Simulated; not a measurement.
# Ba2Cd2Sb2F2, PBEsol: a self-consistent calculation at fixed positions

Program: an electronic-structure code (development build), plane waves with its own PAW datasets. The cell is strained, with displaced atoms. It was generated, and needn't be a real material.

## Input

Lengths are in Å, energies in eV and positions fractional. Keys for the starting density, mixing and convergence are left out.

```yaml
crystal:
  lattice:
    - [4.556174, -0.005977, 0.012168]
    - [-0.005977, 4.582501, -0.0028]
    - [0.025881, -0.005955, 9.795438]
  atoms:
    - { symbol: Ba, position: [0.298311, 0.254994, 0.363779] }
    - { symbol: Ba, position: [0.715174, 0.755022, 0.637282] }
    - { symbol: Cd, position: [0.272683, 0.74325, 0.990906] }
    - { symbol: Cd, position: [0.764868, 0.245906, 0.007167] }
    - { symbol: Sb, position: [0.240394, 0.282592, 0.831447] }
    - { symbol: Sb, position: [0.736083, 0.801078, 0.167167] }
    - { symbol: F, position: [0.292463, 0.760288, 0.504696] }
    - { symbol: F, position: [0.755747, 0.237962, 0.519475] }
kpoints:
  mp_grid: { grid: [4, 4, 2], shift: [0.5, 0.0, 0.5] }
magnetization:
  spin_polarized: false
scf:
  occupations: { method: fermi_dirac }
  lower_state_search: "off"
hamiltonian:
  pseudopotentials: { kind: paw }
  xc: pbesol
basis:
  ecutwfc: 420
```

## Result

- Free energy: -42518.5267 eV per cell, -5314.8158 eV per atom (its zero depends on the PAW datasets)
- Energy extrapolated to zero smearing: -42518.5220 eV per cell
- Valence electrons: 104
- k-points at the start of the run: 16
- Spin: not polarised

Electrons near each atom are the smooth valence density's integral over a sphere (radii in Å: Ba 1.40, Cd 1.40, Sb 1.40, F 0.96). The spheres may overlap, only waves up to 11 Å⁻¹ are summed, and the values aren't ionic charges.

| Atom | Electrons |
|---|---|
| Ba 1 | 7.34 |
| Ba 2 | 7.40 |
| Cd 3 | 18.85 |
| Cd 4 | 18.86 |
| Sb 5 | 13.27 |
| Sb 6 | 13.29 |
| F 7 | 6.70 |
| F 8 | 6.69 |

Long-wave Fourier components of the smooth valence density, as its integral over the cell times exp(-iG·r), in electrons:

| h k l | d, Å | Re | Im |
|---|---|---|---|
| 0 0 1 | 9.795 | 27.0 | 1.39 |
| 0 0 2 | 4.898 | 32.0 | -1.69 |
| 0 1 0 | 4.582 | 1.95 | -0.34 |
| 1 0 0 | 4.556 | -5.66 | 0.46 |
| 0 1 -1 | 4.153 | -10.1 | 4.68 |
| 0 1 1 | 4.149 | 9.08 | -4.95 |
| 1 0 1 | 4.139 | 14.9 | 1.48 |
| 1 0 -1 | 4.123 | -10.2 | -1.63 |
| 0 1 -2 | 3.348 | -20.2 | 5.13 |
| 1 0 2 | 3.345 | 26.9 | 0.80 |
| 0 1 2 | 3.344 | 20.2 | -4.46 |
| 1 0 -2 | 3.327 | -29.9 | -0.34 |
| 0 0 3 | 3.265 | 4.62 | 2.79 |
| 1 -1 0 | 3.235 | -13.8 | 12.3 |

This state isn't known to be the ground state.
